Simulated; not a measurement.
# O2Ho2Se, PBE: a self-consistent calculation at fixed positions

Program: an electronic-structure code (development build), plane waves with its own PAW datasets. The cell is disordered. It was generated, and needn't be a real material.

## Input

Lengths are in Å, energies in eV and positions fractional. Keys for the starting density, mixing and convergence are left out.

```yaml
crystal:
  lattice:
    - [4.392957, -0.300972, -0.253019]
    - [-0.080527, 4.546208, 0.908416]
    - [0.551276, -0.02518, 4.384648]
  atoms:
    - { symbol: O, position: [0.012572, 0.659339, 0.11304] }
    - { symbol: O, position: [0.276423, 0.027813, 0.701002] }
    - { symbol: Ho, position: [0.514135, 0.792282, 0.305305] }
    - { symbol: Ho, position: [0.802344, 0.259506, 0.699774] }
    - { symbol: Se, position: [0.24393, 0.299494, 0.1128] }
kpoints:
  mp_grid: { grid: [4, 4, 4], shift: [0.0, 0.5, 0.0] }
magnetization:
  spin_polarized: false
scf:
  occupations: { method: fermi_dirac }
  lower_state_search: "off"
hamiltonian:
  pseudopotentials: { kind: paw }
  xc: pbe
basis:
  ecutwfc: 420
```

## Result

- Free energy: -29239.0829 eV per cell, -5847.8166 eV per atom (its zero depends on the PAW datasets)
- Energy extrapolated to zero smearing: -29238.4592 eV per cell
- Valence electrons: 70
- k-points at the start of the run: 32
- Spin: not polarised

Electrons near each atom are the smooth valence density's integral over a sphere (radii in Å: O 0.95, Ho 1.40, Se 1.40). The spheres may overlap, only waves up to 11 Å⁻¹ are summed, and the values aren't ionic charges.

| Atom | Electrons |
|---|---|
| O 1 | 5.53 |
| O 2 | 5.52 |
| Ho 3 | 19.05 |
| Ho 4 | 19.01 |
| Se 5 | 15.21 |

Long-wave Fourier components of the smooth valence density, as its integral over the cell times exp(-iG·r), in electrons:

| h k l | d, Å | Re | Im |
|---|---|---|---|
| 0 1 0 | 4.527 | 1.78 | -9.68 |
| 1 0 0 | 4.374 | -6.33 | -1.68 |
| 0 0 1 | 4.325 | 1.61 | -6.74 |
| 0 1 1 | 3.484 | 16.5 | -1.36 |
| 1 -1 0 | 3.335 | -8.47 | 13.4 |
| 1 0 1 | 3.219 | -7.26 | 1.63 |
| 1 1 0 | 2.985 | -6.09 | -15.3 |
| 1 0 -1 | 2.949 | 21.0 | -24.3 |
| 0 1 -1 | 2.862 | -27.6 | -8.54 |
| 1 -1 -1 | 2.744 | -2.64 | 10.4 |
| 1 1 1 | 2.706 | -9.27 | 33.1 |
| 1 -1 1 | 2.548 | 21.4 | -17.2 |
| 1 1 -1 | 2.266 | -10.0 | -8.67 |
| 0 2 0 | 2.264 | -25.5 | 7.52 |

This state isn't known to be the ground state.
